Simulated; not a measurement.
# Ca2Ni2Ga4, BLYP with spin-orbit coupling: a self-consistent calculation at fixed positions

Program: an electronic-structure code (development build), plane waves with its own PAW datasets. The cell is strained, with displaced atoms. It was generated, and needn't be a real material.

## Input

Lengths are in Å, energies in eV and positions fractional. Keys for the starting density, mixing and convergence are left out.

```yaml
crystal:
  lattice:
    - [4.003006, -0.036944, 0.035286]
    - [2.048681, -5.10723, -0.056529]
    - [-0.060517, -0.099611, -6.790503]
  atoms:
    - { symbol: Ca, position: [0.408987, 0.105233, 0.225993] }
    - { symbol: Ca, position: [0.607308, 0.852824, 0.732307] }
    - { symbol: Ni, position: [0.267199, 0.426596, 0.755238] }
    - { symbol: Ni, position: [0.744268, 0.542831, 0.256014] }
    - { symbol: Ga, position: [0.186083, 0.697927, 0.41935] }
    - { symbol: Ga, position: [0.882173, 0.346088, 0.961458] }
    - { symbol: Ga, position: [0.834413, 0.333644, 0.597334] }
    - { symbol: Ga, position: [0.108961, 0.673857, 0.049387] }
kpoints:
  mp_grid: { grid: [5, 4, 3], shift: [0.0, 0.5, 0.0] }
magnetization:
  noncollinear: true
  spin_orbit: true
scf:
  occupations: { method: cold, width: 0.0113 }
hamiltonian:
  pseudopotentials: { kind: paw_fr }
  xc: blyp
basis:
  ecutwfc: 420
```

## Result

- Free energy: -30516.2275 eV per cell, -3814.5284 eV per atom (its zero depends on the PAW datasets)
- Energy extrapolated to zero smearing: -30516.2275 eV per cell
- Valence electrons: 108
- k-points at the start of the run: 30
- Spin: spinor wavefunctions, with every site's spin moment under 0.01 μB

Electrons near each atom are the smooth valence density's integral over a sphere (radii in Å: Ca 1.40, Ni 1.38, Ga 1.40). The spheres may overlap, only waves up to 11 Å⁻¹ are summed, and the values aren't ionic charges.

| Atom | Electrons |
|---|---|
| Ca 1 | 8.60 |
| Ca 2 | 8.60 |
| Ni 3 | 18.03 |
| Ni 4 | 17.96 |
| Ga 5 | 12.24 |
| Ga 6 | 12.52 |
| Ga 7 | 12.32 |
| Ga 8 | 12.37 |

Long-wave Fourier components of the smooth valence density, as its integral over the cell times exp(-iG·r), in electrons:

| h k l | d, Å | Re | Im |
|---|---|---|---|
| 0 0 1 | 6.787 | 3.01 | 0.32 |
| 0 1 0 | 5.086 | -40.2 | 0.19 |
| 0 1 1 | 4.129 | 13.4 | -4.04 |
| 0 1 -1 | 4.014 | -18.7 | -0.87 |
| 1 1 0 | 3.748 | -5.62 | -3.79 |
| 1 0 0 | 3.700 | 11.6 | 0.46 |
| 0 0 2 | 3.394 | -15.8 | -3.22 |
| 1 1 -1 | 3.290 | 5.01 | 4.76 |
| 1 0 -1 | 3.287 | -2.63 | -0.17 |
| 1 1 1 | 3.273 | -19.5 | -0.38 |
| 1 0 1 | 3.212 | 15.4 | -0.74 |
| 0 1 2 | 2.862 | 0.44 | 1.19 |
| 0 1 -2 | 2.785 | 13.0 | 4.97 |
| 1 2 0 | 2.612 | -21.4 | 7.00 |

This state isn't known to be the ground state.
